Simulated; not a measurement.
# V3Cl6HoCd, PBE: a self-consistent calculation at fixed positions

Program: an electronic-structure code (development build), plane waves with its own PAW datasets. The cell is a stack of two films. It was generated, and needn't be a real material.

## Input

Lengths are in Å, energies in eV and positions fractional. Keys for the starting density, mixing and convergence are left out.

```yaml
crystal:
  lattice:
    - [5.756967, 0.035619, -0.078432]
    - [0.023537, 3.76968, -0.050204]
    - [-0.169338, -0.164035, 12.351708]
  atoms:
    - { symbol: V, position: [0.959701, 0.907144, 0.128012] }
    - { symbol: V, position: [0.929002, 0.355834, 0.368843] }
    - { symbol: V, position: [0.913868, 0.002076, 0.646972] }
    - { symbol: Cl, position: [0.229366, 0.43348, 0.217136] }
    - { symbol: Cl, position: [0.238532, 0.965972, 0.4501] }
    - { symbol: Cl, position: [0.176979, 0.439257, 0.718297] }
    - { symbol: Cl, position: [0.719252, 0.446878, 0.040559] }
    - { symbol: Cl, position: [0.626235, 0.995159, 0.287361] }
    - { symbol: Cl, position: [0.653707, 0.544023, 0.546848] }
    - { symbol: Ho, position: [0.186909, 0.301777, 0.895084] }
    - { symbol: Cd, position: [0.729295, 0.825174, 0.888285] }
kpoints:
  mp_grid: { grid: [3, 5, 2], shift: [0.0, 0.0, 0.5] }
magnetization:
  spin_polarized: false
scf:
  occupations: { method: fermi_dirac }
  lower_state_search: "off"
hamiltonian:
  pseudopotentials: { kind: paw }
  xc: pbe
basis:
  ecutwfc: 420
```

## Result

- Free energy: -34788.0526 eV per cell, -3162.5502 eV per atom (its zero depends on the PAW datasets)
- Energy extrapolated to zero smearing: -34787.4296 eV per cell
- Valence electrons: 122
- k-points at the start of the run: 15
- Spin: not polarised

Electrons near each atom are the smooth valence density's integral over a sphere (radii in Å: V 1.40, Cl 1.28, Ho 1.40, Cd 1.40). The spheres may overlap, only waves up to 11 Å⁻¹ are summed, and the values aren't ionic charges.

| Atom | Electrons |
|---|---|
| V 1 | 11.73 |
| V 2 | 11.67 |
| V 3 | 11.67 |
| Cl 4 | 6.18 |
| Cl 5 | 6.15 |
| Cl 6 | 6.41 |
| Cl 7 | 6.30 |
| Cl 8 | 6.18 |
| Cl 9 | 6.16 |
| Ho 10 | 19.10 |
| Cd 11 | 18.79 |

Long-wave Fourier components of the smooth valence density, as its integral over the cell times exp(-iG·r), in electrons:

| h k l | d, Å | Re | Im |
|---|---|---|---|
| 0 0 1 | 12.345 | 15.6 | 8.38 |
| 0 0 2 | 6.173 | 1.82 | 19.9 |
| 1 0 0 | 5.755 | 30.5 | 12.0 |
| 1 0 -1 | 5.271 | -0.43 | 0.51 |
| 1 0 1 | 5.163 | 2.52 | 0.80 |
| 1 0 -2 | 4.267 | -8.86 | 11.3 |
| 1 0 2 | 4.154 | -0.21 | 0.60 |
| 0 0 3 | 4.115 | -4.45 | 19.4 |
| 0 1 0 | 3.768 | 5.88 | -5.99 |
| 0 1 -1 | 3.631 | 1.89 | 2.46 |
| 0 1 1 | 3.578 | -1.69 | 5.80 |
| 1 0 -3 | 3.391 | 8.18 | 18.0 |
| 1 0 3 | 3.305 | 2.63 | -0.15 |
| 0 1 -2 | 3.255 | -12.9 | 10.7 |

This state isn't known to be the ground state.
